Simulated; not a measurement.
# Se8Cu4Os4, a composed functional: a self-consistent calculation at fixed positions

Program: an electronic-structure code (development build), plane waves with its own PAW datasets. The cell is a known structure type with other elements put in, then strained and with its atoms displaced. It was generated, and needn't be a real material.

## Input

Lengths are in Å, energies in eV and positions fractional. Keys for the starting density, mixing and convergence are left out.

```yaml
crystal:
  lattice:
    - [6.339322, -0.027124, 0.009868]
    - [-0.030041, 6.944218, -0.011635]
    - [-0.822743, -0.007496, 6.658704]
  atoms:
    - { symbol: Se, position: [0.126615, 0.397303, 0.283447] }
    - { symbol: Se, position: [0.902465, 0.895608, 0.218161] }
    - { symbol: Se, position: [0.892077, 0.613301, 0.709553] }
    - { symbol: Se, position: [0.0793, 0.127338, 0.760721] }
    - { symbol: Cu, position: [0.072208, 0.666103, 0.04809] }
    - { symbol: Cu, position: [0.939758, 0.175895, 0.441967] }
    - { symbol: Cu, position: [0.914086, 0.321024, 0.971865] }
    - { symbol: Cu, position: [0.053114, 0.825733, 0.526084] }
    - { symbol: Os, position: [0.322796, 0.046154, 0.216055] }
    - { symbol: Os, position: [0.702744, 0.545218, 0.287314] }
    - { symbol: Os, position: [0.698928, 0.940642, 0.798051] }
    - { symbol: Os, position: [0.292577, 0.445527, 0.683271] }
    - { symbol: Se, position: [0.573618, 0.277515, 0.982012] }
    - { symbol: Se, position: [0.410324, 0.764507, 0.507381] }
    - { symbol: Se, position: [0.427809, 0.739447, 0.015436] }
    - { symbol: Se, position: [0.559112, 0.261729, 0.490438] }
kpoints:
  mp_grid: { grid: [3, 3, 3], shift: [0.0, 0.5, 0.5] }
magnetization:
  spin_polarized: false
scf:
  occupations: { method: fermi_dirac }
  lower_state_search: "off"
hamiltonian:
  pseudopotentials: { kind: paw }
  xc: { exchange: b88, correlation: none }
basis:
  ecutwfc: 420
```

## Result

- Free energy: -115037.2798 eV per cell, -7189.8300 eV per atom (its zero depends on the PAW datasets)
- Energy extrapolated to zero smearing: -115037.0441 eV per cell
- Valence electrons: 268
- k-points at the start of the run: 14
- Spin: not polarised

Electrons near each atom are the smooth valence density's integral over a sphere (radii in Å: Se 1.40, Cu 1.40, Os 1.40). The spheres may overlap, only waves up to 11 Å⁻¹ are summed, and the values aren't ionic charges.

| Atom | Electrons |
|---|---|
| Se 1 | 15.21 |
| Se 2 | 15.25 |
| Se 3 | 15.19 |
| Se 4 | 15.26 |
| Cu 5 | 18.79 |
| Cu 6 | 18.87 |
| Cu 7 | 18.90 |
| Cu 8 | 18.98 |
| Os 9 | 14.48 |
| Os 10 | 14.51 |
| Os 11 | 14.46 |
| Os 12 | 14.58 |
| Se 13 | 15.10 |
| Se 14 | 15.03 |
| Se 15 | 15.02 |
| Se 16 | 15.06 |

Long-wave Fourier components of the smooth valence density, as its integral over the cell times exp(-iG·r), in electrons:

| h k l | d, Å | Re | Im |
|---|---|---|---|
| 0 1 0 | 6.944 | -4.86 | -1.08 |
| 0 0 1 | 6.660 | -4.45 | -6.58 |
| 1 0 0 | 6.293 | 40.2 | 0.49 |
| 1 0 -1 | 4.878 | 0.90 | 8.62 |
| 0 1 -1 | 4.815 | -13.4 | 0.76 |
| 0 1 1 | 4.799 | -11.0 | 0.02 |
| 1 -1 0 | 4.684 | -10.4 | 0.86 |
| 1 1 0 | 4.642 | 15.2 | 2.46 |
| 1 0 1 | 4.320 | -7.70 | 6.66 |
| 1 -1 -1 | 4.000 | -12.4 | -0.19 |
| 1 1 -1 | 3.983 | -5.05 | -0.22 |
| 1 -1 1 | 3.682 | -39.0 | 5.25 |
| 1 1 1 | 3.655 | -26.6 | -4.48 |
| 0 2 0 | 3.472 | -40.8 | 6.71 |

This state isn't known to be the ground state.
